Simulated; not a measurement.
# LaGe2Rh2Pd5I2Al, r2SCAN: a self-consistent calculation at fixed positions

Program: an electronic-structure code (development build), plane waves with its own PAW datasets. The cell is a stack of two films. It was generated, and needn't be a real material.

## Input

Lengths are in Å, energies in eV and positions fractional. Keys for the starting density, mixing and convergence are left out.

```yaml
crystal:
  lattice:
    - [3.994286, 0.14389, 0.063067]
    - [0.14389, 4.190792, 0.034385]
    - [0.236875, 0.129146, 15.430304]
  atoms:
    - { symbol: La, position: [0.291812, 0.494026, 0.211102] }
    - { symbol: Ge, position: [0.772832, 0.984715, 0.295593] }
    - { symbol: Ge, position: [0.783479, 0.986243, 0.127956] }
    - { symbol: Rh, position: [0.793916, 0.486331, 0.045255] }
    - { symbol: Rh, position: [0.261965, 0.99477, 0.04273] }
    - { symbol: Pd, position: [0.434845, 0.471343, 0.937901] }
    - { symbol: I, position: [0.425643, 0.49714, 0.706959] }
    - { symbol: I, position: [0.912892, 0.979588, 0.546619] }
    - { symbol: Pd, position: [0.936166, 0.481589, 0.831808] }
    - { symbol: Pd, position: [0.401961, 0.98947, 0.825961] }
    - { symbol: Pd, position: [0.410992, 0.985329, 0.434638] }
    - { symbol: Pd, position: [0.915679, 0.463377, 0.43775] }
    - { symbol: Al, position: [0.925508, 0.967272, 0.941977] }
kpoints:
  mp_grid: { grid: [5, 4, 2], shift: [0.5, 0.5, 0.0] }
magnetization:
  spin_polarized: false
scf:
  occupations: { method: fermi_dirac, width: 0.0243 }
  lower_state_search: "off"
hamiltonian:
  pseudopotentials: { kind: paw }
  xc: r2scan
basis:
  ecutwfc: 500
```

## Result

- Free energy: -78229.0790 eV per cell, -6017.6215 eV per atom (its zero depends on the PAW datasets)
- Energy extrapolated to zero smearing: -78229.0696 eV per cell
- Valence electrons: 200
- k-points at the start of the run: 20
- Spin: not polarised

Electrons near each atom are the smooth valence density's integral over a sphere (radii in Å: La 1.40, Ge 1.40, Rh 1.40, Pd 1.40, I 1.40, Al 1.40). The spheres may overlap, only waves up to 11 Å⁻¹ are summed, and the values aren't ionic charges.

| Atom | Electrons |
|---|---|
| La 1 | 8.25 |
| Ge 2 | 12.95 |
| Ge 3 | 13.58 |
| Rh 4 | 16.68 |
| Rh 5 | 16.74 |
| Pd 6 | 17.74 |
| I 7 | 15.11 |
| I 8 | 15.17 |
| Pd 9 | 17.44 |
| Pd 10 | 17.37 |
| Pd 11 | 17.33 |
| Pd 12 | 17.22 |
| Al 13 | 2.76 |

Long-wave Fourier components of the smooth valence density, as its integral over the cell times exp(-iG·r), in electrons:

| h k l | d, Å | Re | Im |
|---|---|---|---|
| 0 0 1 | 15.423 | 23.2 | 3.43 |
| 0 0 2 | 7.712 | 25.5 | 22.1 |
| 0 0 3 | 5.141 | -19.0 | -30.3 |
| 0 1 0 | 4.183 | 3.89 | -2.43 |
| 0 1 1 | 4.052 | -15.7 | -28.4 |
| 0 1 -1 | 4.022 | -19.2 | 23.5 |
| 1 0 0 | 3.986 | -5.57 | 8.49 |
| 1 0 1 | 3.888 | 6.69 | -20.6 |
| 0 0 4 | 3.856 | 6.85 | -10.6 |
| 1 0 -1 | 3.831 | -33.8 | 5.66 |
| 0 1 2 | 3.700 | 9.70 | -13.4 |
| 0 1 -2 | 3.654 | 1.48 | 8.49 |
| 1 0 2 | 3.585 | 20.0 | -6.50 |
| 1 0 -2 | 3.498 | 2.40 | 10.7 |

This state isn't known to be the ground state.
